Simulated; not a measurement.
# W, PBE +U with spin-orbit coupling: a self-consistent calculation at fixed positions

Program: an electronic-structure code (development build), plane waves with its own PAW datasets. The cell matches entry 9006486 of the Crystallography Open Database, at 1.042 times its volume per atom.

## Input

Lengths are in Å, energies in eV and positions fractional. Keys for the starting density, mixing and convergence are left out.

```yaml
crystal:
  lattice:
    - [-1.604218, 1.604218, 1.604218]
    - [1.604218, -1.604218, 1.604218]
    - [1.604218, 1.604218, -1.604218]
  atoms:
    - { symbol: W, position: [0.0, 0.0, 0.0] }
kpoints:
  mp_grid: { grid: [8, 8, 8], shift: [0.5, 0.5, 0.5] }
magnetization:
  noncollinear: true
  spin_orbit: true
scf:
  occupations: { method: fermi_dirac }
hamiltonian:
  pseudopotentials: { kind: paw_fr }
  xc: pbe
  hubbard:
    projectors: all-electron-ortho-atomic
    sites: [{ species: W, l: d, u_eff: 4.68 }]
basis:
  ecutwfc: 420
```

## Result

- Free energy: -10403.9615 eV per cell, -10403.9615 eV per atom (its zero depends on the PAW datasets)
- Energy extrapolated to zero smearing: -10403.9537 eV per cell
- Valence electrons: 14
- k-points at the start of the run: 26
- Spin: spinor wavefunctions, with every site's spin moment under 0.01 μB

Electrons near each atom are the smooth valence density's integral over a sphere (radii in Å: W 1.40). The spheres may overlap, only waves up to 11 Å⁻¹ are summed, and the values aren't ionic charges.

| Atom | Electrons |
|---|---|
| W 1 | 12.57 |

Eigenvalues of the Hubbard occupation matrices (spin and orbital together):

- W 1 5d: 0.33 0.33 0.33 0.33 0.42 0.42 0.70 0.70 0.70 0.70

Long-wave Fourier components of the smooth valence density, as its integral over the cell times exp(-iG·r), in electrons:

| h k l | d, Å | Re | Im |
|---|---|---|---|
| 0 0 1 | 2.269 | 4.90 | 0.00 |
| 0 1 0 | 2.269 | 4.90 | 0.00 |
| 0 1 -1 | 2.269 | 4.90 | 0.00 |
| 1 0 0 | 2.269 | 4.90 | 0.00 |
| 1 0 -1 | 2.269 | 4.90 | 0.00 |
| 1 -1 0 | 2.269 | 4.90 | 0.00 |
| 1 1 -1 | 1.604 | 2.20 | 0.00 |
| 1 -1 1 | 1.604 | 2.20 | 0.00 |
| 1 -1 -1 | 1.604 | 2.20 | 0.00 |
| 0 1 1 | 1.310 | 1.10 | 0.00 |
| 0 1 -2 | 1.310 | 1.10 | 0.00 |
| 0 2 -1 | 1.310 | 1.10 | 0.00 |
| 1 0 1 | 1.310 | 1.10 | 0.00 |
| 1 0 -2 | 1.310 | 1.10 | 0.00 |

This state isn't known to be the ground state.
